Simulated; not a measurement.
# Tl4Hf2S6, PBE: a self-consistent calculation at fixed positions

Program: an electronic-structure code (development build), plane waves with its own PAW datasets. The cell is a known structure type with other elements put in, at an estimated volume. It was generated, and needn't be a real material.

## Input

Lengths are in Å, energies in eV and positions fractional. Keys for the starting density, mixing and convergence are left out.

```yaml
crystal:
  lattice:
    - [7.852711, 0.0, 0.0]
    - [0.0, 3.737607, 0.0]
    - [-1.323696, 0.0, 10.143397]
  atoms:
    - { symbol: Tl, position: [0.06445, 0.25, 0.65805] }
    - { symbol: Tl, position: [0.93555, 0.75, 0.34195] }
    - { symbol: Tl, position: [0.74973, 0.25, 0.00293] }
    - { symbol: Tl, position: [0.25027, 0.75, 0.99707] }
    - { symbol: Hf, position: [0.4096, 0.25, 0.33423] }
    - { symbol: Hf, position: [0.5904, 0.75, 0.66577] }
    - { symbol: S, position: [0.13036, 0.25, 0.19044] }
    - { symbol: S, position: [0.86964, 0.75, 0.80956] }
    - { symbol: S, position: [0.45271, 0.25, 0.78917] }
    - { symbol: S, position: [0.54729, 0.75, 0.21083] }
    - { symbol: S, position: [0.69076, 0.25, 0.51355] }
    - { symbol: S, position: [0.30924, 0.75, 0.48645] }
kpoints:
  mp_grid: { grid: [3, 5, 2], shift: [0.0, 0.5, 0.0] }
magnetization:
  spin_polarized: false
scf:
  occupations: { method: cold, width: 0.2555 }
  lower_state_search: "off"
hamiltonian:
  pseudopotentials: { kind: paw }
  xc: pbe
basis:
  ecutwfc: 420
```

## Result

- Free energy: -82643.6165 eV per cell, -6886.9680 eV per atom (its zero depends on the PAW datasets)
- Energy extrapolated to zero smearing: -82643.6165 eV per cell
- Valence electrons: 140
- k-points at the start of the run: 12
- Spin: not polarised

Electrons near each atom are the smooth valence density's integral over a sphere (radii in Å: Tl 1.40, Hf 1.40, S 1.32). The spheres may overlap, only waves up to 11 Å⁻¹ are summed, and the values aren't ionic charges.

| Atom | Electrons |
|---|---|
| Tl 1 | 11.18 |
| Tl 2 | 11.18 |
| Tl 3 | 11.19 |
| Tl 4 | 11.19 |
| Hf 5 | 23.88 |
| Hf 6 | 23.88 |
| S 7 | 5.34 |
| S 8 | 5.34 |
| S 9 | 5.36 |
| S 10 | 5.36 |
| S 11 | 5.41 |
| S 12 | 5.41 |

Long-wave Fourier components of the smooth valence density, as its integral over the cell times exp(-iG·r), in electrons:

| h k l | d, Å | Re | Im |
|---|---|---|---|
| 0 0 1 | 10.143 | -18.4 | 0.00 |
| 1 0 0 | 7.787 | -26.1 | 0.00 |
| 1 0 -1 | 6.603 | 31.5 | 0.00 |
| 1 0 1 | 5.823 | -6.07 | 0.00 |
| 0 0 2 | 5.072 | -15.3 | 0.00 |
| 1 0 -2 | 4.526 | -1.69 | 0.00 |
| 1 0 2 | 4.019 | 21.6 | 0.00 |
| 2 0 0 | 3.893 | 11.5 | 0.00 |
| 2 0 -1 | 3.803 | -56.0 | 0.00 |
| 0 1 1 | 3.507 | -18.7 | 0.00 |
| 0 1 -1 | 3.507 | 18.7 | 0.00 |
| 2 0 1 | 3.487 | 5.82 | 0.00 |
| 0 0 3 | 3.381 | 51.7 | 0.00 |
| 1 1 0 | 3.369 | -11.1 | 0.00 |

This state isn't known to be the ground state.
